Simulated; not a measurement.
# Co2O5Cl2Sr3, r2SCAN: a self-consistent calculation at fixed positions

Program: an electronic-structure code (development build), plane waves with its own PAW datasets. The cell is a known structure type with other elements put in, at an estimated volume. It was generated, and needn't be a real material.

## Input

Lengths are in Å, energies in eV and positions fractional. Keys for the starting density, mixing and convergence are left out.

```yaml
crystal:
  lattice:
    - [0.0, 3.876247, 0.0]
    - [3.876247, 0.0, 0.0]
    - [1.938124, 1.938124, -12.261778]
  atoms:
    - { symbol: Co, position: [0.92295, 0.92295, 0.1541] }
    - { symbol: Co, position: [0.07705, 0.07705, 0.8459] }
    - { symbol: O, position: [0.0, 0.0, 0.0] }
    - { symbol: O, position: [0.41182, 0.91182, 0.17636] }
    - { symbol: O, position: [0.91182, 0.41182, 0.17636] }
    - { symbol: O, position: [0.58818, 0.08818, 0.82364] }
    - { symbol: O, position: [0.08818, 0.58818, 0.82364] }
    - { symbol: Cl, position: [0.79525, 0.79525, 0.4095] }
    - { symbol: Cl, position: [0.20475, 0.20475, 0.5905] }
    - { symbol: Sr, position: [0.5, 0.5, 0.0] }
    - { symbol: Sr, position: [0.34453, 0.34453, 0.31094] }
    - { symbol: Sr, position: [0.65547, 0.65547, 0.68906] }
kpoints:
  mp_grid: { grid: [5, 5, 2], shift: [0.0, 0.0, 0.5] }
magnetization:
  spin_polarized: false
scf:
  occupations: { method: fermi_dirac, width: 0.0204 }
  lower_state_search: "off"
hamiltonian:
  pseudopotentials: { kind: paw }
  xc: r2scan
total_charge: -1
basis:
  ecutwfc: 500
```

## Result

- Free energy: -25942.0220 eV per cell, -2161.8352 eV per atom (its zero depends on the PAW datasets)
- Energy extrapolated to zero smearing: -25942.0151 eV per cell
- Valence electrons: 109
- k-points at the start of the run: 15
- Spin: not polarised

Electrons near each atom are the smooth valence density's integral over a sphere (radii in Å: Co 1.39, O 0.95, Cl 1.28, Sr 1.40). The spheres may overlap, only waves up to 11 Å⁻¹ are summed, and the values aren't ionic charges.

| Atom | Electrons |
|---|---|
| Co 1 | 17.36 |
| Co 2 | 17.36 |
| O 3 | 5.73 |
| O 4 | 5.72 |
| O 5 | 5.72 |
| O 6 | 5.72 |
| O 7 | 5.72 |
| Cl 8 | 6.32 |
| Cl 9 | 6.32 |
| Sr 10 | 8.00 |
| Sr 11 | 8.11 |
| Sr 12 | 8.11 |

Long-wave Fourier components of the smooth valence density, as its integral over the cell times exp(-iG·r), in electrons:

| h k l | d, Å | Re | Im |
|---|---|---|---|
| 0 0 1 | 12.262 | 26.5 | 0.00 |
| 0 0 2 | 6.131 | -17.7 | 0.00 |
| 0 0 3 | 4.087 | -24.1 | 0.00 |
| 0 1 0 | 3.829 | 19.6 | 0.00 |
| 0 1 1 | 3.829 | 19.6 | 0.00 |
| 1 0 0 | 3.829 | 19.6 | 0.00 |
| 1 0 1 | 3.829 | 19.6 | 0.00 |
| 0 1 -1 | 3.502 | 6.97 | 0.00 |
| 1 0 -1 | 3.502 | 6.97 | 0.00 |
| 0 1 2 | 3.502 | 6.97 | 0.00 |
| 1 0 2 | 3.502 | 6.97 | 0.00 |
| 0 0 4 | 3.065 | -18.7 | 0.00 |
| 0 1 3 | 3.041 | -13.4 | 0.00 |
| 0 1 -2 | 3.041 | -13.4 | 0.00 |

This state isn't known to be the ground state.
